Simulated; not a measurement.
# Te6CrCs2, HSE06: a self-consistent calculation at fixed positions

Program: an electronic-structure code (development build), plane waves with its own PAW datasets. The cell is a known structure type with other elements put in, at an estimated volume. It was generated, and needn't be a real material.

## Input

Lengths are in Å, energies in eV and positions fractional. Keys for the starting density, mixing and convergence are left out.

```yaml
crystal:
  lattice:
    - [0.0, 5.53955, 5.53955]
    - [5.53955, 0.0, 5.53955]
    - [5.53955, 5.53955, 0.0]
  atoms:
    - { symbol: Te, position: [0.808, 0.192, 0.192] }
    - { symbol: Te, position: [0.192, 0.808, 0.192] }
    - { symbol: Te, position: [0.192, 0.808, 0.808] }
    - { symbol: Te, position: [0.808, 0.192, 0.808] }
    - { symbol: Te, position: [0.192, 0.192, 0.808] }
    - { symbol: Te, position: [0.808, 0.808, 0.192] }
    - { symbol: Cr, position: [0.0, 0.0, 0.0] }
    - { symbol: Cs, position: [0.25, 0.25, 0.25] }
    - { symbol: Cs, position: [0.75, 0.75, 0.75] }
kpoints:
  mp_grid: { grid: [2, 2, 2], shift: [0, 0, 0] }
magnetization:
  spin_polarized: false
scf:
  occupations: { method: gaussian, width: 0.2395 }
hamiltonian:
  pseudopotentials: { kind: paw }
  xc: hse06
basis:
  ecutwfc: 420
```

## Result

The hybrid ran on the mesh above. Its free energy and density were then corrected to a 3×3×3 mesh, by adding the change that a PBE run showed between the two meshes.

- Free energy: -56622.0929 eV per cell, -6291.3437 eV per atom (its zero depends on the PAW datasets)
- Valence electrons: 128
- k-points at the start of the run: 3
- Spin: not polarised

Electrons near each atom are the smooth valence density's integral over a sphere (radii in Å: Te 1.40, Cr 1.40, Cs 1.40). The spheres may overlap, only waves up to 11 Å⁻¹ are summed, and the values aren't ionic charges.

| Atom | Electrons |
|---|---|
| Te 1 | 14.39 |
| Te 2 | 14.39 |
| Te 3 | 14.39 |
| Te 4 | 14.39 |
| Te 5 | 14.39 |
| Te 6 | 14.39 |
| Cr 7 | 16.71 |
| Cs 8 | 6.70 |
| Cs 9 | 6.70 |

Long-wave Fourier components of the smooth valence density, as its integral over the cell times exp(-iG·r), in electrons:

| h k l | d, Å | Re | Im |
|---|---|---|---|
| 0 0 1 | 6.396 | 42.5 | 0.00 |
| 0 1 0 | 6.396 | 42.5 | 0.00 |
| 1 0 0 | 6.396 | 42.5 | 0.00 |
| 1 1 1 | 6.396 | 42.5 | 0.00 |
| 0 1 1 | 5.540 | 33.5 | 0.00 |
| 1 0 1 | 5.540 | 33.5 | 0.00 |
| 1 1 0 | 5.540 | 33.5 | 0.00 |
| 0 1 -1 | 3.917 | 8.99 | 0.00 |
| 1 0 -1 | 3.917 | 8.99 | 0.00 |
| 1 1 2 | 3.917 | 8.99 | 0.00 |
| 1 2 1 | 3.917 | 8.99 | 0.00 |
| 1 -1 0 | 3.917 | 8.99 | 0.00 |
| 2 1 1 | 3.917 | 8.99 | 0.00 |
| 0 1 2 | 3.341 | 6.79 | 0.00 |

This state isn't known to be the ground state.
